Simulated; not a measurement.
# Ca2Ir2O6, a composed functional: a self-consistent calculation at fixed positions

Program: an electronic-structure code (development build), plane waves with its own PAW datasets. The cell is strained, with displaced atoms. It was generated, and needn't be a real material.

## Input

Lengths are in Å, energies in eV and positions fractional. Keys for the starting density, mixing and convergence are left out.

```yaml
crystal:
  lattice:
    - [3.167967, -0.065571, -0.014579]
    - [1.686812, -5.054118, 0.02959]
    - [0.03383, 0.054573, -7.493022]
  atoms:
    - { symbol: Ca, position: [0.704803, 0.519961, 0.794858] }
    - { symbol: Ca, position: [0.208358, 0.514365, 0.250842] }
    - { symbol: Ir, position: [0.042199, 0.975309, 0.978527] }
    - { symbol: Ir, position: [0.994446, 0.980391, 0.502121] }
    - { symbol: O, position: [0.042796, 0.832172, 0.753854] }
    - { symbol: O, position: [0.920883, 0.10302, 0.298093] }
    - { symbol: O, position: [0.398429, 0.269057, 0.554957] }
    - { symbol: O, position: [0.612021, 0.705422, 0.062679] }
    - { symbol: O, position: [0.674065, 0.721961, 0.440328] }
    - { symbol: O, position: [0.359916, 0.229819, 0.94734] }
kpoints:
  mp_grid: { grid: [6, 4, 3], shift: [0.5, 0.5, 0.0] }
magnetization:
  spin_polarized: false
scf:
  occupations: { method: fermi_dirac }
  lower_state_search: "off"
hamiltonian:
  pseudopotentials: { kind: paw }
  xc: { exchange: { rpbe: 0.44, pbe: 0.56 }, correlation: lyp }
basis:
  ecutwfc: 420
```

## Result

- Free energy: -30906.7699 eV per cell, -3090.6770 eV per atom (its zero depends on the PAW datasets)
- Energy extrapolated to zero smearing: -30906.6730 eV per cell
- Valence electrons: 90
- k-points at the start of the run: 36
- Spin: not polarised

Electrons near each atom are the smooth valence density's integral over a sphere (radii in Å: Ca 1.40, Ir 1.40, O 0.95). The spheres may overlap, only waves up to 11 Å⁻¹ are summed, and the values aren't ionic charges.

| Atom | Electrons |
|---|---|
| Ca 1 | 8.74 |
| Ca 2 | 8.63 |
| Ir 3 | 16.39 |
| Ir 4 | 16.85 |
| O 5 | 5.85 |
| O 6 | 5.92 |
| O 7 | 5.61 |
| O 8 | 5.73 |
| O 9 | 5.69 |
| O 10 | 5.71 |

Long-wave Fourier components of the smooth valence density, as its integral over the cell times exp(-iG·r), in electrons:

| h k l | d, Å | Re | Im |
|---|---|---|---|
| 0 0 1 | 7.492 | 0.68 | 1.69 |
| 0 1 0 | 5.018 | 16.1 | 6.70 |
| 0 1 -1 | 4.198 | -1.76 | -0.07 |
| 0 1 1 | 4.141 | -3.10 | 3.15 |
| 0 0 2 | 3.746 | 16.6 | 9.24 |
| 1 1 0 | 3.056 | 15.7 | 2.44 |
| 0 1 -2 | 3.023 | 22.4 | -3.20 |
| 1 0 0 | 2.984 | 15.3 | -0.56 |
| 0 1 2 | 2.981 | 23.1 | 1.61 |
| 1 1 1 | 2.834 | 1.65 | -4.12 |
| 1 1 -1 | 2.825 | -3.16 | -8.39 |
| 1 0 1 | 2.785 | -4.47 | -4.55 |
| 1 0 -1 | 2.760 | -0.14 | -2.48 |
| 0 2 0 | 2.509 | 9.22 | -1.53 |

This state isn't known to be the ground state.
